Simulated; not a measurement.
# NaNbO3, a composed functional: a self-consistent calculation at fixed positions

Program: an electronic-structure code (development build), plane waves with its own PAW datasets. The cell is strained, with displaced atoms. It was generated, and needn't be a real material.

## Input

Lengths are in Å, energies in eV and positions fractional. Keys for the starting density, mixing and convergence are left out.

```yaml
crystal:
  lattice:
    - [3.865265, 0.006151, -0.022013]
    - [0.006151, 3.900671, -0.008225]
    - [-0.022013, -0.008225, 3.918369]
  atoms:
    - { symbol: Na, position: [0.010318, 0.998376, 0.009835] }
    - { symbol: Nb, position: [0.503311, 0.499779, 0.499528] }
    - { symbol: O, position: [0.489282, 0.503956, 0.991803] }
    - { symbol: O, position: [0.998199, 0.50075, 0.487665] }
    - { symbol: O, position: [0.500066, 0.997535, 0.520086] }
kpoints:
  mp_grid: { grid: [5, 5, 5], shift: [0.0, 0.5, 0.5] }
magnetization:
  spin_polarized: false
scf:
  occupations: { method: fermi_dirac }
  lower_state_search: "off"
hamiltonian:
  pseudopotentials: { kind: paw }
  xc:
    exchange: { pbe: { weight: 1.0, kappa: 0.598, mu: 0.22 } }
    correlation: { pbe: { weight: 1.0, beta: 0.0832 } }
basis:
  ecutwfc: 420
```

## Result

- Free energy: -7728.7268 eV per cell, -1545.7454 eV per atom (its zero depends on the PAW datasets)
- Energy extrapolated to zero smearing: -7728.7268 eV per cell
- Valence electrons: 40
- k-points at the start of the run: 63
- Spin: not polarised

Electrons near each atom are the smooth valence density's integral over a sphere (radii in Å: Na 1.40, Nb 1.40, O 0.95). The spheres may overlap, only waves up to 11 Å⁻¹ are summed, and the values aren't ionic charges.

| Atom | Electrons |
|---|---|
| Na 1 | 8.24 |
| Nb 2 | 12.35 |
| O 3 | 5.79 |
| O 4 | 5.81 |
| O 5 | 5.79 |

Long-wave Fourier components of the smooth valence density, as the integral over the cell of the density times exp(-iG·r), in electrons:

| h k l | d, Å | Re | Im |
|---|---|---|---|
| 0 0 1 | 3.918 | -6.18 | 0.04 |
| 0 1 0 | 3.901 | -6.19 | 0.30 |
| 1 0 0 | 3.865 | -6.15 | -0.58 |
| 0 1 -1 | 2.770 | 8.21 | -0.17 |
| 1 0 -1 | 2.767 | 8.15 | 0.59 |
| 0 1 1 | 2.759 | 8.16 | 0.36 |
| 1 1 0 | 2.750 | 8.12 | -0.39 |
| 1 -1 0 | 2.741 | 8.07 | -0.23 |
| 1 0 1 | 2.736 | 8.06 | -2.35 |
| 1 1 -1 | 2.263 | 11.8 | 0.36 |
| 1 -1 -1 | 2.252 | 11.7 | 0.35 |
| 1 -1 1 | 2.241 | 11.6 | -0.36 |
| 1 1 1 | 2.239 | 11.6 | -0.35 |
| 0 0 2 | 1.959 | 17.6 | -0.59 |

This state isn't known to be the ground state.
